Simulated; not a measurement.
# V2Se4Li2, PBE +U: a self-consistent calculation at fixed positions

Program: an electronic-structure code (development build), plane waves with its own PAW datasets. The cell is a known structure type with other elements put in, at an estimated volume. It was generated, and needn't be a real material.

## Input

Lengths are in Å, energies in eV and positions fractional. Keys for the starting density, mixing and convergence are left out.

```yaml
crystal:
  lattice:
    - [1.848155, 3.201094, 0.0]
    - [-3.69631, 6.402188, 0.0]
    - [0.0, 0.0, 6.438594]
  atoms:
    - { symbol: V, position: [0.0, 0.0, 0.0], spin: 4.0 }
    - { symbol: V, position: [0.0, 0.5, 0.0], spin: -4.0 }
    - { symbol: Se, position: [0.3333, 0.1667, 0.2247] }
    - { symbol: Se, position: [0.3333, 0.6667, 0.2247] }
    - { symbol: Se, position: [0.6667, 0.3333, 0.7753] }
    - { symbol: Se, position: [0.6667, 0.8333, 0.7753] }
    - { symbol: Li, position: [0.0, 0.0, 0.5] }
    - { symbol: Li, position: [0.0, 0.5, 0.5] }
kpoints:
  mp_grid: { grid: [6, 3, 3], shift: [0.0, 0.5, 0.0] }
magnetization:
  spin_polarized: true
scf:
  occupations: { method: fermi_dirac }
  lower_state_search: "off"
hamiltonian:
  pseudopotentials: { kind: paw }
  xc: pbe
  hubbard:
    projectors: all-electron-ortho-atomic
    sites: [{ species: V, l: d, u_eff: 1.21 }]
    double_counting: amf
basis:
  ecutwfc: 420
```

## Result

- Free energy: -28118.3064 eV per cell, -3514.7883 eV per atom (its zero depends on the PAW datasets)
- Valence electrons: 96
- Spin: collinear
- Total spin moment of the cell: about 0.0 μB

Electrons near each atom are the smooth valence density's integral over a sphere (radii in Å: V 1.40, Se 1.40, Li 1.40). The spheres may overlap, only waves up to 11 Å⁻¹ are summed, and the values aren't ionic charges. The spin moments are the program's own, from other spheres that don't overlap.

| Atom | Electrons | Spin moment, μB |
|---|---|---|
| V 1 | 12.08 | 1.59 |
| V 2 | 12.08 | -1.59 |
| Se 3 | 15.14 | 0.00 |
| Se 4 | 15.14 | 0.00 |
| Se 5 | 15.14 | 0.00 |
| Se 6 | 15.14 | 0.00 |
| Li 7 | 2.57 | 0.00 |
| Li 8 | 2.57 | 0.00 |

Long-wave Fourier components of the smooth valence density, as its integral over the cell times exp(-iG·r), in electrons:

| h k l | d, Å | Re | Im |
|---|---|---|---|
| 0 0 1 | 6.439 | 27.2 | 0.00 |
| 0 0 2 | 3.219 | -22.2 | 0.00 |
| 0 2 0 | 3.201 | -1.56 | 0.00 |
| 1 0 0 | 3.201 | -1.59 | 0.00 |
| 1 2 0 | 3.201 | -1.59 | 0.00 |
| 0 2 1 | 2.866 | -27.0 | 0.00 |
| 0 2 -1 | 2.866 | 45.3 | 0.00 |
| 1 0 1 | 2.866 | -27.1 | 0.00 |
| 1 0 -1 | 2.866 | 45.4 | 0.00 |
| 1 2 1 | 2.866 | 45.4 | 0.00 |
| 1 2 -1 | 2.866 | -27.1 | 0.00 |
| 0 2 2 | 2.270 | 23.5 | 0.00 |
| 0 2 -2 | 2.270 | 42.2 | 0.00 |
| 1 0 2 | 2.270 | 23.2 | 0.00 |

This state isn't known to be the ground state.
